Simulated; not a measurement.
# O6Na4Li2, a composed functional: a self-consistent calculation at fixed positions

Program: an electronic-structure code (development build), plane waves with its own PAW datasets. The cell is a known structure type with other elements put in, at an estimated volume. It was generated, and needn't be a real material.

## Input

Lengths are in Å, energies in eV and positions fractional. Keys for the starting density, mixing and convergence are left out.

```yaml
crystal:
  lattice:
    - [6.13126, 0.0, 0.0]
    - [3.06563, -5.356213, 0.0]
    - [0.0, 0.0, -4.847743]
  atoms:
    - { symbol: O, position: [0.421, 0.726, 0.0] }
    - { symbol: O, position: [0.579, 0.274, 0.5] }
    - { symbol: O, position: [0.853, 0.726, 0.5] }
    - { symbol: O, position: [0.147, 0.274, 0.0] }
    - { symbol: Na, position: [0.503, 0.66, 0.445] }
    - { symbol: Na, position: [0.497, 0.34, 0.945] }
    - { symbol: Na, position: [0.837, 0.66, 0.945] }
    - { symbol: Na, position: [0.163, 0.34, 0.445] }
    - { symbol: Li, position: [0.14, 0.0, 0.875] }
    - { symbol: Li, position: [0.86, 0.0, 0.375] }
    - { symbol: O, position: [0.14, 0.0, 0.5] }
    - { symbol: O, position: [0.86, 0.0, 0.0] }
kpoints:
  mp_grid: { grid: [4, 4, 4], shift: [0.0, 0.0, 0.5] }
magnetization:
  spin_polarized: false
scf:
  occupations: { method: cold, width: 0.0202 }
  lower_state_search: "off"
hamiltonian:
  pseudopotentials: { kind: paw }
  xc: { exchange: rpw86, correlation: lda }
basis:
  ecutwfc: 420
```

## Result

- Free energy: -9926.2828 eV per cell, -827.1902 eV per atom (its zero depends on the PAW datasets)
- Energy extrapolated to zero smearing: -9926.2827 eV per cell
- Valence electrons: 78
- k-points at the start of the run: 14
- Spin: not polarised

Electrons near each atom are the smooth valence density's integral over a sphere (radii in Å: O 0.95, Na 1.40, Li 1.40). The spheres may overlap, only waves up to 11 Å⁻¹ are summed, and the values aren't ionic charges.

| Atom | Electrons |
|---|---|
| O 1 | 5.43 |
| O 2 | 5.43 |
| O 3 | 5.43 |
| O 4 | 5.43 |
| Na 5 | 8.54 |
| Na 6 | 8.54 |
| Na 7 | 8.54 |
| Na 8 | 8.54 |
| Li 9 | 4.71 |
| Li 10 | 4.71 |
| O 11 | 5.43 |
| O 12 | 5.43 |

Long-wave Fourier components of the smooth valence density, as its integral over the cell times exp(-iG·r), in electrons:

| h k l | d, Å | Re | Im |
|---|---|---|---|
| 0 1 0 | 5.356 | -4.20 | 0.00 |
| 1 0 0 | 5.321 | -0.48 | 0.00 |
| 1 1 0 | 5.321 | -0.48 | 0.00 |
| 1 0 1 | 3.584 | -1.77 | 3.91 |
| 1 0 -1 | 3.584 | 1.77 | 3.91 |
| 1 1 1 | 3.584 | -1.77 | 3.91 |
| 1 1 -1 | 3.584 | 1.77 | 3.91 |
| 1 -1 0 | 3.086 | 25.0 | 0.00 |
| 1 2 0 | 3.086 | 25.0 | 0.00 |
| 2 1 0 | 3.066 | -32.6 | 0.00 |
| 0 2 0 | 2.678 | -14.7 | 0.00 |
| 2 0 0 | 2.661 | 6.93 | 0.00 |
| 2 2 0 | 2.661 | 6.93 | 0.00 |
| 1 -1 1 | 2.603 | 9.33 | -2.89 |

This state isn't known to be the ground state.
